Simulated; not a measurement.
# As2MoFeO6, r2SCAN: a self-consistent calculation at fixed positions

Program: an electronic-structure code (development build), plane waves with its own PAW datasets. The cell is a known structure type with other elements put in, then strained and with its atoms displaced. It was generated, and needn't be a real material.

## Input

Lengths are in Å, energies in eV and positions fractional. Keys for the starting density, mixing and convergence are left out.

```yaml
crystal:
  lattice:
    - [0.014051, 5.351787, -0.005889]
    - [5.326287, 0.014051, -0.008548]
    - [2.676234, 2.687097, -3.771445]
  atoms:
    - { symbol: As, position: [0.754175, 0.240094, 0.451644] }
    - { symbol: As, position: [0.235964, 0.738942, 0.525136] }
    - { symbol: Mo, position: [0.488619, 0.443619, 0.023165] }
    - { symbol: Fe, position: [0.029757, 0.009152, 0.966439] }
    - { symbol: O, position: [0.231096, 0.284187, 0.529382] }
    - { symbol: O, position: [0.773583, 0.769882, 0.416739] }
    - { symbol: O, position: [0.25338, 0.232121, 0.99591] }
    - { symbol: O, position: [0.25945, 0.734237, 0.996514] }
    - { symbol: O, position: [0.719308, 0.7172, 0.026681] }
    - { symbol: O, position: [0.721674, 0.200546, 0.035204] }
kpoints:
  mp_grid: { grid: [4, 4, 5], shift: [0.0, 0.0, 0.0] }
magnetization:
  spin_polarized: false
scf:
  occupations: { method: tetrahedron }
  lower_state_search: "off"
hamiltonian:
  pseudopotentials: { kind: paw }
  xc: r2scan
basis:
  ecutwfc: 500
```

## Result

- Free energy: -22583.6567 eV per cell, -2258.3657 eV per atom (its zero depends on the PAW datasets)
- Valence electrons: 96
- k-points at the start of the run: 42
- Spin: not polarised

Electrons near each atom are the smooth valence density's integral over a sphere (radii in Å: As 1.40, Mo 1.40, Fe 1.40, O 0.95). The spheres may overlap, only waves up to 11 Å⁻¹ are summed, and the values aren't ionic charges.

| Atom | Electrons |
|---|---|
| As 1 | 13.43 |
| As 2 | 13.44 |
| Mo 3 | 13.88 |
| Fe 4 | 18.15 |
| O 5 | 5.82 |
| O 6 | 5.69 |
| O 7 | 5.84 |
| O 8 | 5.70 |
| O 9 | 5.68 |
| O 10 | 5.81 |

Long-wave Fourier components of the smooth valence density, as its integral over the cell times exp(-iG·r), in electrons:

| h k l | d, Å | Re | Im |
|---|---|---|---|
| 1 0 1 | 4.366 | 9.55 | 1.81 |
| 1 0 0 | 4.357 | 3.47 | -3.34 |
| 0 1 1 | 4.355 | 2.42 | -0.72 |
| 0 1 0 | 4.341 | 3.91 | -3.91 |
| 1 1 1 | 3.785 | 9.22 | -1.87 |
| 1 -1 0 | 3.765 | 8.68 | -1.19 |
| 0 0 1 | 3.764 | 10.1 | -3.54 |
| 2 0 1 | 2.676 | 26.9 | 0.84 |
| 1 1 2 | 2.674 | 26.7 | 5.42 |
| 1 1 0 | 2.664 | 26.1 | 3.55 |
| 0 2 1 | 2.663 | 25.0 | 2.37 |
| 1 -1 -1 | 2.663 | 26.8 | -5.82 |
| 1 -1 1 | 2.661 | 27.0 | -3.03 |
| 2 1 2 | 2.285 | 2.01 | -2.18 |

This state isn't known to be the ground state.
